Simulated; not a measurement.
# F8Ni4, r2SCAN: a self-consistent calculation at fixed positions

Program: an electronic-structure code (development build), plane waves with its own PAW datasets. The cell matches entry 2100984 of the Crystallography Open Database, at 0.982 times its volume per atom.

## Input

Lengths are in Å, energies in eV and positions fractional. Keys for the starting density, mixing and convergence are left out.

```yaml
crystal:
  lattice:
    - [4.62229927, 0.0, 0.0]
    - [0.0, 4.62229927, 0.0]
    - [0.0, 0.0, 6.13085663]
  atoms:
    - { symbol: F, position: [0.30369, 0.30369, 0.0] }
    - { symbol: F, position: [0.30369, 0.30369, 0.5] }
    - { symbol: F, position: [0.19631, 0.80369, 0.25] }
    - { symbol: F, position: [0.19631, 0.80369, 0.75] }
    - { symbol: F, position: [0.69631, 0.69631, 0.0] }
    - { symbol: F, position: [0.69631, 0.69631, 0.5] }
    - { symbol: F, position: [0.80369, 0.19631, 0.25] }
    - { symbol: F, position: [0.80369, 0.19631, 0.75] }
    - { symbol: Ni, position: [0.0, 0.0, 0.0] }
    - { symbol: Ni, position: [0.0, 0.0, 0.5] }
    - { symbol: Ni, position: [0.5, 0.5, 0.25] }
    - { symbol: Ni, position: [0.5, 0.5, 0.75] }
kpoints:
  mp_grid: { grid: [4, 4, 3], shift: [0.5, 0.5, 0.5] }
magnetization:
  spin_polarized: true
scf:
  occupations: { method: fermi_dirac }
hamiltonian:
  pseudopotentials: { kind: paw }
  xc: r2scan
total_charge: -2
basis:
  ecutwfc: 500
```

## Result

- Free energy: -29842.9665 eV per cell, -2486.9139 eV per atom (its zero depends on the PAW datasets)
- Energy extrapolated to zero smearing: -29842.8565 eV per cell
- Valence electrons: 130
- k-points at the start of the run: 6
- Spin: collinear
- Total spin moment of the cell: about 6.0 μB

Electrons near each atom are the smooth valence density's integral over a sphere (radii in Å: F 0.96, Ni 1.38). The spheres may overlap, only waves up to 11 Å⁻¹ are summed, and the values aren't ionic charges. The spin moments are the program's own, from other spheres that don't overlap.

| Atom | Electrons | Spin moment, μB |
|---|---|---|
| F 1 | 6.81 | 0.07 |
| F 2 | 6.81 | 0.07 |
| F 3 | 6.81 | 0.07 |
| F 4 | 6.81 | 0.07 |
| F 5 | 6.81 | 0.07 |
| F 6 | 6.81 | 0.07 |
| F 7 | 6.81 | 0.07 |
| F 8 | 6.81 | 0.07 |
| Ni 9 | 17.98 | 1.31 |
| Ni 10 | 17.98 | 1.31 |
| Ni 11 | 17.98 | 1.31 |
| Ni 12 | 17.98 | 1.31 |

Long-wave Fourier components of the smooth valence density, as its integral over the cell times exp(-iG·r), in electrons:

| h k l | d, Å | Re | Im |
|---|---|---|---|
| 1 1 0 | 3.268 | 61.3 | 0.00 |
| 1 -1 0 | 3.268 | 61.3 | 0.00 |
| 0 1 2 | 2.555 | 37.0 | 0.00 |
| 0 1 -2 | 2.555 | 37.0 | 0.00 |
| 1 0 2 | 2.555 | 37.0 | 0.00 |
| 1 0 -2 | 2.555 | 37.0 | 0.00 |
| 0 2 0 | 2.311 | 18.5 | 0.00 |
| 2 0 0 | 2.311 | 18.5 | 0.00 |
| 1 1 2 | 2.236 | -31.9 | 0.00 |
| 1 1 -2 | 2.236 | -31.9 | 0.00 |
| 1 -1 2 | 2.236 | 31.9 | 0.00 |
| 1 -1 -2 | 2.236 | 31.9 | 0.00 |
| 1 2 0 | 2.067 | 19.7 | 0.00 |
| 1 -2 0 | 2.067 | -19.7 | 0.00 |

This state isn't known to be the ground state.
